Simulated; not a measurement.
# InSiTe3, a composed functional: a self-consistent calculation at fixed positions

Program: an electronic-structure code (development build), plane waves with its own PAW datasets. The cell is strained, with displaced atoms. It was generated, and needn't be a real material.

## Input

Lengths are in Å, energies in eV and positions fractional. Keys for the starting density, mixing and convergence are left out.

```yaml
crystal:
  lattice:
    - [3.62189, 6.125638, 0.146013]
    - [-3.351803, 5.969703, 0.044671]
    - [0.102192, 0.111014, 7.273066]
  atoms:
    - { symbol: In, position: [0.32113, 0.364719, 0.480091] }
    - { symbol: Si, position: [0.988654, 0.995412, 0.333635] }
    - { symbol: Te, position: [0.003743, 0.695051, 0.218151] }
    - { symbol: Te, position: [0.299126, 0.046912, 0.222837] }
    - { symbol: Te, position: [0.649854, 0.312373, 0.212779] }
kpoints:
  mp_grid: { grid: [3, 3, 3], shift: [0.0, 0.5, 0.5] }
magnetization:
  spin_polarized: false
scf:
  occupations: { method: fermi_dirac, width: 0.0519 }
  lower_state_search: "off"
hamiltonian:
  pseudopotentials: { kind: paw }
  xc: { exchange: { rpbe: 0.2, slater: 0.8 }, correlation: pbe }
basis:
  ecutwfc: 420
```

## Result

- Free energy: -26477.8553 eV per cell, -5295.5711 eV per atom (its zero depends on the PAW datasets)
- Energy extrapolated to zero smearing: -26477.8235 eV per cell
- Valence electrons: 65
- k-points at the start of the run: 14
- Spin: not polarised

Electrons near each atom are the smooth valence density's integral over a sphere (radii in Å: In 1.40, Si 1.40, Te 1.40). The spheres may overlap, only waves up to 11 Å⁻¹ are summed, and the values aren't ionic charges.

| Atom | Electrons |
|---|---|
| In 1 | 11.37 |
| Si 2 | 3.57 |
| Te 3 | 14.25 |
| Te 4 | 14.05 |
| Te 5 | 14.08 |

Long-wave Fourier components of the smooth valence density, as the integral over the cell of the density times exp(-iG·r), in electrons:

| h k l | d, Å | Re | Im |
|---|---|---|---|
| 0 0 1 | 7.268 | -4.43 | -46.6 |
| 1 0 0 | 6.154 | -0.51 | -12.1 |
| 1 1 0 | 6.041 | -0.33 | 15.3 |
| 0 1 0 | 5.923 | -1.24 | -11.9 |
| 1 0 1 | 4.791 | 0.20 | 6.42 |
| 1 1 1 | 4.716 | 9.40 | -10.5 |
| 0 1 -1 | 4.611 | 9.69 | 10.6 |
| 1 0 -1 | 4.607 | 6.49 | 11.8 |
| 1 1 -1 | 4.579 | -1.95 | -5.52 |
| 0 1 1 | 4.572 | 1.44 | 2.28 |
| 0 0 2 | 3.634 | -22.5 | -9.07 |
| 2 1 0 | 3.555 | -7.75 | 25.5 |
| 1 -1 0 | 3.483 | 0.18 | -26.9 |
| 1 2 0 | 3.422 | -8.57 | -25.6 |

This state isn't known to be the ground state.
